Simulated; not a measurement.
# Nb4Pt4Si4, r2SCAN: a self-consistent calculation at fixed positions

Program: an electronic-structure code (development build), plane waves with its own PAW datasets. The cell is a slab in vacuum. It was generated, and needn't be a real material.

## Input

Lengths are in Å, energies in eV and positions fractional. Keys for the starting density, mixing and convergence are left out.

```yaml
crystal:
  lattice:
    - [6.262662, 0.0, 0.0]
    - [3.5e-05, 8.095886, 0.0]
    - [0.0, 0.0, 19.58859336]
  atoms:
    - { symbol: Nb, position: [0.019336, 0.86406, 0.43840279] }
    - { symbol: Nb, position: [0.477751, 0.346045, 0.433926] }
    - { symbol: Nb, position: [0.537615, 0.729347, 0.46247774] }
    - { symbol: Nb, position: [0.977494, 0.222338, 0.46140535] }
    - { symbol: Pt, position: [0.147499, 0.540497, 0.49929663] }
    - { symbol: Pt, position: [0.340044, 0.03765, 0.50645517] }
    - { symbol: Pt, position: [0.64451, 0.241096, 0.566074] }
    - { symbol: Pt, position: [0.842973, 0.754642, 0.56302553] }
    - { symbol: Si, position: [0.77888, 0.493448, 0.51443265] }
    - { symbol: Si, position: [0.743864, 0.002729, 0.50936728] }
    - { symbol: Si, position: [0.292846, 0.305061, 0.55503804] }
    - { symbol: Si, position: [0.218542, 0.797101, 0.55622985] }
kpoints:
  mp_grid: { grid: [3, 3, 1], shift: [0.0, 0.5, 0.0] }
magnetization:
  spin_polarized: false
scf:
  occupations: { method: fermi_dirac, width: 0.0157 }
  lower_state_search: "off"
hamiltonian:
  pseudopotentials: { kind: paw }
  xc: r2scan
efield:
  axis: 3
  dipole_correction: true
basis:
  ecutwfc: 500
```

## Result

- Free energy: -70949.8201 eV per cell, -5912.4850 eV per atom (its zero depends on the PAW datasets)
- Energy extrapolated to zero smearing: -70949.8125 eV per cell
- Valence electrons: 140
- k-points at the start of the run: 5
- Spin: not polarised

Electrons near each atom are the smooth valence density's integral over a sphere (radii in Å: Nb 1.40, Pt 1.40, Si 1.40). The spheres may overlap, only waves up to 11 Å⁻¹ are summed, and the values aren't ionic charges.

| Atom | Electrons |
|---|---|
| Nb 1 | 11.23 |
| Nb 2 | 11.10 |
| Nb 3 | 11.15 |
| Nb 4 | 11.22 |
| Pt 5 | 17.25 |
| Pt 6 | 17.26 |
| Pt 7 | 17.23 |
| Pt 8 | 17.22 |
| Si 9 | 3.80 |
| Si 10 | 3.99 |
| Si 11 | 3.75 |
| Si 12 | 3.68 |

Long-wave Fourier components of the smooth valence density, as the integral over the cell of the density times exp(-iG·r), in electrons:

| h k l | d, Å | Re | Im |
|---|---|---|---|
| 0 0 1 | 19.589 | -132 | 1.98 |
| 0 0 2 | 9.794 | 109 | -3.25 |
| 0 1 0 | 8.096 | 2.92 | -0.58 |
| 0 1 1 | 7.482 | -2.90 | 1.03 |
| 0 1 -1 | 7.482 | -2.57 | -0.50 |
| 0 0 3 | 6.529 | -77.2 | 3.22 |
| 1 0 0 | 6.263 | 0.49 | 1.08 |
| 0 1 2 | 6.240 | 2.49 | -0.89 |
| 0 1 -2 | 6.240 | 1.96 | 1.93 |
| 1 0 1 | 5.965 | -8.81 | -0.27 |
| 1 0 -1 | 5.965 | 7.35 | 1.42 |
| 1 0 2 | 5.276 | 15.7 | -3.51 |
| 1 0 -2 | 5.276 | -13.0 | -6.68 |
| 0 1 3 | 5.082 | -1.77 | 0.39 |

This state isn't known to be the ground state.
